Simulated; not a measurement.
# YNaS2, PBE: a self-consistent calculation at fixed positions

Program: an electronic-structure code (development build), plane waves with its own PAW datasets. The cell is strained, with displaced atoms. It was generated, and needn't be a real material.

## Input

Lengths are in Å, energies in eV and positions fractional. Keys for the starting density, mixing and convergence are left out.

```yaml
crystal:
  lattice:
    - [3.913125, -0.036016, 0.011928]
    - [-1.987753, 3.459575, 0.062677]
    - [-1.947014, 1.297731, 6.544099]
  atoms:
    - { symbol: "Y", position: [0.584377, 0.583596, 0.535259] }
    - { symbol: Na, position: [0.048005, 0.052044, 0.961994] }
    - { symbol: S, position: [0.197543, 0.723068, 0.727228] }
    - { symbol: S, position: [0.778552, 0.268548, 0.218046] }
kpoints:
  mp_grid: { grid: [5, 5, 3], shift: [0.0, 0.5, 0.0] }
magnetization:
  spin_polarized: false
scf:
  occupations: { method: fermi_dirac, width: 0.0947 }
  lower_state_search: "off"
hamiltonian:
  pseudopotentials: { kind: paw }
  xc: pbe
basis:
  ecutwfc: 420
```

## Result

- Free energy: -7144.8050 eV per cell, -1786.2012 eV per atom (its zero depends on the PAW datasets)
- Energy extrapolated to zero smearing: -7144.8048 eV per cell
- Valence electrons: 32
- k-points at the start of the run: 38
- Spin: not polarised

Electrons near each atom are the smooth valence density's integral over a sphere (radii in Å: Y 1.40, Na 1.40, S 1.32). The spheres may overlap, only waves up to 11 Å⁻¹ are summed, and the values aren't ionic charges.

| Atom | Electrons |
|---|---|
| Y 1 | 9.01 |
| Na 2 | 8.40 |
| S 3 | 5.62 |
| S 4 | 5.25 |

Long-wave Fourier components of the smooth valence density, as its integral over the cell times exp(-iG·r), in electrons:

| h k l | d, Å | Re | Im |
|---|---|---|---|
| 0 0 1 | 6.523 | -0.47 | 3.79 |
| 1 -1 -1 | 3.385 | 0.11 | -2.60 |
| 0 1 0 | 3.364 | 0.56 | 0.78 |
| 1 0 0 | 3.339 | 3.24 | 0.98 |
| 0 1 1 | 3.286 | 5.02 | -5.84 |
| 0 0 2 | 3.262 | 5.48 | -1.42 |
| 1 -1 0 | 3.221 | 6.50 | -0.15 |
| 1 0 -1 | 3.165 | 5.49 | -4.70 |
| 1 -1 -2 | 2.826 | 14.9 | -2.12 |
| 1 0 1 | 2.811 | 14.4 | -2.50 |
| 0 1 -1 | 2.762 | 14.5 | -5.45 |
| 0 1 2 | 2.637 | 4.13 | 4.80 |
| 1 -1 1 | 2.561 | 2.22 | 2.60 |
| 1 0 -2 | 2.524 | -0.87 | -3.60 |

This state isn't known to be the ground state.
